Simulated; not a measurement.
# Hf2O8Pd6, a composed functional: a self-consistent calculation at fixed positions

Program: an electronic-structure code (development build), plane waves with its own PAW datasets. The cell is a known structure type with other elements put in, at an estimated volume. It was generated, and needn't be a real material.

## Input

Lengths are in Å, energies in eV and positions fractional. Keys for the starting density, mixing and convergence are left out.

```yaml
crystal:
  lattice:
    - [5.55504606, 0.0, 0.0]
    - [0.0, 5.55504606, 0.0]
    - [0.0, 0.0, 5.55504606]
  atoms:
    - { symbol: Hf, position: [0.0, 0.0, 0.0] }
    - { symbol: Hf, position: [0.5, 0.5, 0.5] }
    - { symbol: O, position: [0.25, 0.25, 0.25] }
    - { symbol: O, position: [0.25, 0.75, 0.75] }
    - { symbol: O, position: [0.75, 0.75, 0.25] }
    - { symbol: O, position: [0.75, 0.25, 0.75] }
    - { symbol: O, position: [0.75, 0.75, 0.75] }
    - { symbol: O, position: [0.75, 0.25, 0.25] }
    - { symbol: O, position: [0.25, 0.25, 0.75] }
    - { symbol: O, position: [0.25, 0.75, 0.25] }
    - { symbol: Pd, position: [0.25, 0.0, 0.5] }
    - { symbol: Pd, position: [0.5, 0.75, 0.0] }
    - { symbol: Pd, position: [0.75, 0.0, 0.5] }
    - { symbol: Pd, position: [0.5, 0.25, 0.0] }
    - { symbol: Pd, position: [0.0, 0.5, 0.75] }
    - { symbol: Pd, position: [0.0, 0.5, 0.25] }
kpoints:
  mp_grid: { grid: [3, 3, 3], shift: [0.5, 0.5, 0.5] }
magnetization:
  spin_polarized: false
scf:
  occupations: { method: fermi_dirac, width: 0.0642 }
  lower_state_search: "off"
hamiltonian:
  pseudopotentials: { kind: paw }
  xc: { exchange: { pbe: 0.28, b88: 0.72 }, correlation: pbesol }
basis:
  ecutwfc: 420
```

## Result

- Free energy: -78036.4893 eV per cell, -4877.2806 eV per atom (its zero depends on the PAW datasets)
- Energy extrapolated to zero smearing: -78036.4488 eV per cell
- Valence electrons: 208
- k-points at the start of the run: 4
- Spin: not polarised

Electrons near each atom are the smooth valence density's integral over a sphere (radii in Å: Hf 1.40, O 0.95, Pd 1.40). The spheres may overlap, only waves up to 11 Å⁻¹ are summed, and the values aren't ionic charges.

| Atom | Electrons |
|---|---|
| Hf 1 | 23.75 |
| Hf 2 | 23.75 |
| O 3 | 5.81 |
| O 4 | 5.81 |
| O 5 | 5.81 |
| O 6 | 5.81 |
| O 7 | 5.81 |
| O 8 | 5.81 |
| O 9 | 5.81 |
| O 10 | 5.81 |
| Pd 11 | 18.11 |
| Pd 12 | 18.11 |
| Pd 13 | 18.11 |
| Pd 14 | 18.11 |
| Pd 15 | 18.11 |
| Pd 16 | 18.11 |

Long-wave Fourier components of the smooth valence density, as its integral over the cell times exp(-iG·r), in electrons:

| h k l | d, Å | Re | Im |
|---|---|---|---|
| 0 1 1 | 3.928 | 12.3 | 0.00 |
| 0 1 -1 | 3.928 | 12.3 | 0.00 |
| 1 0 1 | 3.928 | 12.3 | 0.00 |
| 1 0 -1 | 3.928 | 12.3 | 0.00 |
| 1 1 0 | 3.928 | 12.3 | 0.00 |
| 1 -1 0 | 3.928 | 12.3 | 0.00 |
| 0 0 2 | 2.777 | 21.6 | 0.00 |
| 0 2 0 | 2.777 | 21.6 | 0.00 |
| 2 0 0 | 2.777 | 21.6 | 0.00 |
| 0 1 2 | 2.484 | 39.1 | 0.00 |
| 0 1 -2 | 2.484 | 39.1 | 0.00 |
| 0 2 1 | 2.484 | -39.1 | 0.00 |
| 0 2 -1 | 2.484 | -39.1 | 0.00 |
| 1 0 2 | 2.484 | -39.1 | 0.00 |

This state isn't known to be the ground state.
